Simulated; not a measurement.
# SmSbRh, a composed functional: a self-consistent calculation at fixed positions

Program: an electronic-structure code (development build), plane waves with its own PAW datasets. The cell is a known structure type with other elements put in, at an estimated volume. It was generated, and needn't be a real material.

## Input

Lengths are in Å, energies in eV and positions fractional. Keys for the starting density, mixing and convergence are left out.

```yaml
crystal:
  lattice:
    - [0.0, 3.212481, 3.212481]
    - [3.212481, 0.0, 3.212481]
    - [3.212481, 3.212481, 0.0]
  atoms:
    - { symbol: Sm, position: [0.5, 0.5, 0.5] }
    - { symbol: Sb, position: [0.0, 0.0, 0.0] }
    - { symbol: Rh, position: [0.25, 0.25, 0.25] }
kpoints:
  mp_grid: { grid: [5, 5, 5], shift: [0.0, 0.0, 0.0] }
magnetization:
  spin_polarized: false
scf:
  occupations: { method: fermi_dirac }
  lower_state_search: standard
hamiltonian:
  pseudopotentials: { kind: paw }
  xc: { exchange: r2scan, correlation: pbesol }
basis:
  ecutwfc: 500
```

## Result

- Free energy: -21198.4203 eV per cell, -7066.1401 eV per atom (its zero depends on the PAW datasets)
- Energy extrapolated to zero smearing: -21198.2890 eV per cell
- Valence electrons: 48
- k-points at the start of the run: 63 (the crystal's symmetry wasn't imposed)
- Spin: not polarised

Electrons near each atom are the smooth valence density's integral over a sphere (radii in Å: Sm 1.40, Sb 1.40, Rh 1.40). The spheres may overlap, only waves up to 11 Å⁻¹ are summed, and the values aren't ionic charges.

| Atom | Electrons |
|---|---|
| Sm 1 | 13.88 |
| Sb 2 | 13.30 |
| Rh 3 | 16.52 |

Long-wave Fourier components of the smooth valence density, as the integral over the cell of the density times exp(-iG·r), in electrons:

| h k l | d, Å | Re | Im |
|---|---|---|---|
| 0 0 1 | 3.709 | 0.04 | -12.5 |
| 0 1 0 | 3.709 | 0.02 | -12.6 |
| 1 0 0 | 3.709 | 0.04 | -12.5 |
| 1 1 1 | 3.709 | 0.04 | 12.5 |
| 0 1 1 | 3.212 | 7.24 | 0.00 |
| 1 0 1 | 3.212 | 7.24 | 0.00 |
| 1 1 0 | 3.212 | 7.24 | 0.00 |
| 0 1 -1 | 2.272 | 21.0 | 0.00 |
| 1 0 -1 | 2.272 | 21.0 | 0.00 |
| 1 1 2 | 2.272 | 21.0 | 0.00 |
| 1 -1 0 | 2.272 | 21.0 | 0.00 |
| 1 2 1 | 2.272 | 21.0 | 0.00 |
| 2 1 1 | 2.272 | 21.0 | 0.00 |
| 1 1 -1 | 1.937 | 0.81 | -6.28 |

This state isn't known to be the ground state. Spin polarisation was switched off, and a magnetic state may lie much lower.
